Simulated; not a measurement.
# CuKF3, a composed functional: a self-consistent calculation at fixed positions

Program: an electronic-structure code (development build), plane waves with its own PAW datasets. The cell is a known structure type with other elements put in, at an estimated volume. It was generated, and needn't be a real material.

## Input

Lengths are in Å, energies in eV and positions fractional. Keys for the starting density, mixing and convergence are left out.

```yaml
crystal:
  lattice:
    - [4.096407, 0.0, 0.0]
    - [0.0, 4.096407, 0.0]
    - [0.0, 0.0, 4.096407]
  atoms:
    - { symbol: Cu, position: [0.0, 0.0, 0.0], spin: 1.0 }
    - { symbol: K, position: [0.5, 0.5, 0.5] }
    - { symbol: F, position: [0.5, 0.0, 0.0] }
    - { symbol: F, position: [0.0, 0.5, 0.0] }
    - { symbol: F, position: [0.0, 0.0, 0.5] }
kpoints:
  mp_grid: { grid: [5, 5, 5], shift: [0, 0, 0] }
magnetization:
  spin_polarized: true
scf:
  occupations: { method: fermi_dirac }
hamiltonian:
  pseudopotentials: { kind: paw }
  xc: { preset: r2scan0, exx: 0.366 }
basis:
  ecutwfc: 500
```

## Result

- Free energy: -10601.7825 eV per cell, -2120.3565 eV per atom (its zero depends on the PAW datasets)
- Energy extrapolated to zero smearing: -10601.7825 eV per cell
- Valence electrons: 49
- k-points at the start of the run: 10
- Spin: collinear
- Total spin moment of the cell: about 1.0 μB

Electrons near each atom are the smooth valence density's integral over a sphere (radii in Å: Cu 1.40, K 1.40, F 0.96). The spheres may overlap, only waves up to 11 Å⁻¹ are summed, and the values aren't ionic charges. The spin moments are the program's own, from other spheres that don't overlap.

| Atom | Electrons | Spin moment, μB |
|---|---|---|
| Cu 1 | 18.38 | 0.91 |
| K 2 | 7.79 | 0.00 |
| F 3 | 6.78 | 0.01 |
| F 4 | 6.77 | 0.06 |
| F 5 | 6.78 | 0.01 |

Long-wave Fourier components of the smooth valence density, as the integral over the cell of the density times exp(-iG·r), in electrons:

| h k l | d, Å | Re | Im |
|---|---|---|---|
| 0 0 1 | 4.096 | 15.8 | 0.00 |
| 0 1 0 | 4.096 | 15.9 | 0.00 |
| 1 0 0 | 4.096 | 15.8 | 0.00 |
| 0 1 1 | 2.897 | 13.6 | 0.00 |
| 0 1 -1 | 2.897 | 13.6 | 0.00 |
| 1 0 1 | 2.897 | 13.5 | 0.00 |
| 1 0 -1 | 2.897 | 13.5 | 0.00 |
| 1 1 0 | 2.897 | 13.6 | 0.00 |
| 1 -1 0 | 2.897 | 13.6 | 0.00 |
| 1 1 1 | 2.365 | -5.32 | 0.00 |
| 1 1 -1 | 2.365 | -5.32 | 0.00 |
| 1 -1 1 | 2.365 | -5.32 | 0.00 |
| 1 -1 -1 | 2.365 | -5.32 | 0.00 |
| 0 0 2 | 2.048 | 27.0 | 0.00 |

This state isn't known to be the ground state.
